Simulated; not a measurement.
# Mg6Ir2, PBE: a self-consistent calculation at fixed positions

Program: an electronic-structure code (development build), plane waves with its own PAW datasets. The cell is a crystal's, with a point defect. It was generated, and needn't be a real material.

## Input

Lengths are in Å, energies in eV and positions fractional. Keys for the starting density, mixing and convergence are left out.

```yaml
crystal:
  lattice:
    - [4.617892, 0.070441, -0.013402]
    - [-2.247943, 3.880207, 0.081022]
    - [-0.024244, 0.155243, 8.469055]
  atoms:
    - { symbol: Mg, position: [0.320957, 0.651198, 0.561169] }
    - { symbol: Ir, position: [0.631803, 0.304288, 0.088631] }
    - { symbol: Mg, position: [0.378454, 0.74122, 0.945074] }
    - { symbol: Mg, position: [0.651541, 0.349769, 0.416099] }
    - { symbol: Mg, position: [0.021949, 0.984921, 0.245514] }
    - { symbol: Mg, position: [0.004118, 0.011555, 0.733742] }
    - { symbol: Ir, position: [0.325793, 0.626824, 0.263121] }
    - { symbol: Mg, position: [0.681806, 0.370067, 0.735598] }
kpoints:
  mp_grid: { grid: [5, 5, 2], shift: [0.5, 0.5, 0.5] }
magnetization:
  spin_polarized: false
scf:
  occupations: { method: fermi_dirac }
  lower_state_search: "off"
hamiltonian:
  pseudopotentials: { kind: paw }
  xc: pbe
basis:
  ecutwfc: 420
```

## Result

- Free energy: -35412.3708 eV per cell, -4426.5464 eV per atom (its zero depends on the PAW datasets)
- Energy extrapolated to zero smearing: -35412.3051 eV per cell
- Valence electrons: 94
- k-points at the start of the run: 25
- Spin: not polarised

Electrons near each atom are the smooth valence density's integral over a sphere (radii in Å: Mg 1.40, Ir 1.40). The spheres may overlap, only waves up to 11 Å⁻¹ are summed, and the values aren't ionic charges.

| Atom | Electrons |
|---|---|
| Mg 1 | 9.17 |
| Ir 2 | 15.75 |
| Mg 3 | 9.06 |
| Mg 4 | 9.12 |
| Mg 5 | 9.22 |
| Mg 6 | 9.05 |
| Ir 7 | 15.97 |
| Mg 8 | 9.19 |

Long-wave Fourier components of the smooth valence density, as its integral over the cell times exp(-iG·r), in electrons:

| h k l | d, Å | Re | Im |
|---|---|---|---|
| 0 0 1 | 8.464 | 2.61 | -12.9 |
| 0 0 2 | 4.232 | -15.0 | -6.37 |
| 1 0 0 | 4.031 | -15.6 | -2.23 |
| 1 -1 0 | 3.923 | -8.57 | -2.52 |
| 0 1 0 | 3.912 | -12.1 | -0.49 |
| 1 0 1 | 3.658 | -11.1 | 9.16 |
| 1 0 -1 | 3.620 | 1.31 | -1.86 |
| 0 1 1 | 3.603 | 6.31 | 2.63 |
| 1 -1 -1 | 3.593 | -6.21 | -5.54 |
| 1 -1 1 | 3.526 | -1.34 | -1.68 |
| 0 1 -1 | 3.502 | 3.69 | -7.77 |
| 1 0 2 | 2.939 | -14.9 | 0.23 |
| 0 1 2 | 2.928 | -15.0 | 0.45 |
| 1 -1 -2 | 2.913 | -13.3 | 0.40 |

This state isn't known to be the ground state.
